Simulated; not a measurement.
# Cl5NaFe, PBEsol: a self-consistent calculation at fixed positions

Program: an electronic-structure code (development build), plane waves with its own PAW datasets. The system is an isolated atom, molecule or cluster in a periodic box.

## Input

Lengths are in Å, energies in eV and positions fractional. Keys for the starting density, mixing and convergence are left out.

```yaml
crystal:
  lattice:
    - [15.196501, 0.0, 0.0]
    - [0.0, 15.543916, 0.0]
    - [0.0, 0.0, 14.60677]
  atoms:
    - { symbol: Cl, position: [0.465884159, 0.551608237, 0.436487906] }
    - { symbol: Na, position: [0.346002736, 0.661730608, 0.359972188] }
    - { symbol: Cl, position: [0.480409196, 0.451630004, 0.640027812] }
    - { symbol: Cl, position: [0.489531408, 0.338269392, 0.448217498] }
    - { symbol: Cl, position: [0.647398684, 0.573026467, 0.563023403] }
    - { symbol: Cl, position: [0.653997264, 0.457604132, 0.374578112] }
    - { symbol: Fe, position: [0.57076025, 0.453967947, 0.5087357] }
kpoints:
  mp_grid: { grid: [1, 1, 1], shift: [0.0, 0.0, 0.0] }
magnetization:
  spin_polarized: false
scf:
  occupations: { method: fermi_dirac }
  lower_state_search: "off"
hamiltonian:
  pseudopotentials: { kind: paw }
  xc: pbesol
basis:
  ecutwfc: 420
```

## Result

- Free energy: -11230.2998 eV per cell, -1604.3285 eV per atom (its zero depends on the PAW datasets)
- Energy extrapolated to zero smearing: -11230.0508 eV per cell
- Valence electrons: 60
- k-points at the start of the run: 1
- Spin: not polarised

Electrons near each atom are the smooth valence density's integral over a sphere (radii in Å: Cl 1.28, Na 1.40, Fe 1.40). The spheres may overlap, only waves up to 11 Å⁻¹ are summed, and the values aren't ionic charges.

| Atom | Electrons |
|---|---|
| Cl 1 | 6.12 |
| Na 2 | 8.05 |
| Cl 3 | 6.07 |
| Cl 4 | 6.07 |
| Cl 5 | 6.08 |
| Cl 6 | 6.07 |
| Fe 7 | 15.34 |

Long-wave Fourier components of the smooth valence density, as its integral over the cell times exp(-iG·r), in electrons:

| h k l | d, Å | Re | Im |
|---|---|---|---|
| 0 1 0 | 15.544 | -49.2 | -2.02 |
| 1 0 0 | 15.197 | -47.6 | 8.45 |
| 0 0 1 | 14.607 | -49.5 | -7.27 |
| 1 1 0 | 10.866 | 45.7 | -5.74 |
| 1 -1 0 | 10.866 | 33.0 | -15.4 |
| 0 1 1 | 10.644 | 44.6 | 6.63 |
| 0 1 -1 | 10.644 | 37.4 | -0.33 |
| 1 0 1 | 10.531 | 36.3 | -5.34 |
| 1 0 -1 | 10.531 | 43.5 | -12.4 |
| 1 1 1 | 8.718 | -38.5 | -2.44 |
| 1 1 -1 | 8.718 | -36.1 | 12.3 |
| 1 -1 1 | 8.718 | -25.6 | 20.3 |
| 1 -1 -1 | 8.718 | -32.5 | 9.75 |
| 0 2 0 | 7.772 | 26.0 | 4.53 |

This state isn't known to be the ground state.
